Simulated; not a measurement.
# Na2F10Ge2Ta2, r2SCAN: a self-consistent calculation at fixed positions

Program: an electronic-structure code (development build), plane waves with its own PAW datasets. The cell is a known structure type with other elements put in, at an estimated volume. It was generated, and needn't be a real material.

## Input

Lengths are in Å, energies in eV and positions fractional. Keys for the starting density, mixing and convergence are left out.

```yaml
crystal:
  lattice:
    - [3.553779, 4.630352, 0.0]
    - [3.553779, -4.630352, 0.0]
    - [3.227692, 0.0, -6.994978]
  atoms:
    - { symbol: Na, position: [0.321, 0.679, 0.25] }
    - { symbol: Na, position: [0.679, 0.321, 0.75] }
    - { symbol: F, position: [0.062, 0.938, 0.25] }
    - { symbol: F, position: [0.938, 0.062, 0.75] }
    - { symbol: Ge, position: [0.3183, 0.6817, 0.75] }
    - { symbol: Ge, position: [0.6817, 0.3183, 0.25] }
    - { symbol: F, position: [0.641, 0.741, 0.594] }
    - { symbol: F, position: [0.259, 0.359, 0.906] }
    - { symbol: F, position: [0.359, 0.259, 0.406] }
    - { symbol: F, position: [0.741, 0.641, 0.094] }
    - { symbol: Ta, position: [0.0, 0.0, 0.0] }
    - { symbol: Ta, position: [0.0, 0.0, 0.5] }
    - { symbol: F, position: [0.294, 0.894, 0.89] }
    - { symbol: F, position: [0.106, 0.706, 0.61] }
    - { symbol: F, position: [0.706, 0.106, 0.11] }
    - { symbol: F, position: [0.894, 0.294, 0.39] }
kpoints:
  mp_grid: { grid: [4, 4, 3], shift: [0.0, 0.0, 0.0] }
magnetization:
  spin_polarized: false
scf:
  occupations: { method: fermi_dirac }
  lower_state_search: "off"
hamiltonian:
  pseudopotentials: { kind: paw }
  xc: r2scan
basis:
  ecutwfc: 500
```

## Result

- Free energy: -39565.2665 eV per cell, -2472.8292 eV per atom (its zero depends on the PAW datasets)
- Energy extrapolated to zero smearing: -39564.9997 eV per cell
- Valence electrons: 142
- k-points at the start of the run: 17
- Spin: not polarised

Electrons near each atom are the smooth valence density's integral over a sphere (radii in Å: Na 1.40, F 0.96, Ge 1.40, Ta 1.40). The spheres may overlap, only waves up to 11 Å⁻¹ are summed, and the values aren't ionic charges.

| Atom | Electrons |
|---|---|
| Na 1 | 8.22 |
| Na 2 | 8.22 |
| F 3 | 6.83 |
| F 4 | 6.83 |
| Ge 5 | 14.02 |
| Ge 6 | 14.02 |
| F 7 | 6.82 |
| F 8 | 6.82 |
| F 9 | 6.82 |
| F 10 | 6.82 |
| Ta 11 | 11.78 |
| Ta 12 | 11.78 |
| F 13 | 6.83 |
| F 14 | 6.83 |
| F 15 | 6.83 |
| F 16 | 6.83 |

Long-wave Fourier components of the smooth valence density, as its integral over the cell times exp(-iG·r), in electrons:

| h k l | d, Å | Re | Im |
|---|---|---|---|
| 0 1 0 | 5.295 | 13.2 | 0.00 |
| 1 0 0 | 5.295 | 13.2 | 0.00 |
| 0 1 1 | 5.161 | -12.9 | 0.00 |
| 1 0 1 | 5.161 | 12.9 | 0.00 |
| 1 -1 0 | 4.630 | 3.09 | 0.00 |
| 1 -1 1 | 3.861 | -12.5 | 0.00 |
| 1 -1 -1 | 3.861 | 12.5 | 0.00 |
| 0 1 -1 | 3.659 | 19.1 | 0.00 |
| 1 0 -1 | 3.659 | -19.1 | 0.00 |
| 0 1 2 | 3.529 | 40.7 | 0.00 |
| 1 0 2 | 3.529 | 40.7 | 0.00 |
| 0 0 2 | 3.498 | -17.6 | 0.00 |
| 1 1 0 | 3.227 | 50.9 | 0.00 |
| 1 1 2 | 3.108 | -28.6 | 0.00 |

This state isn't known to be the ground state.
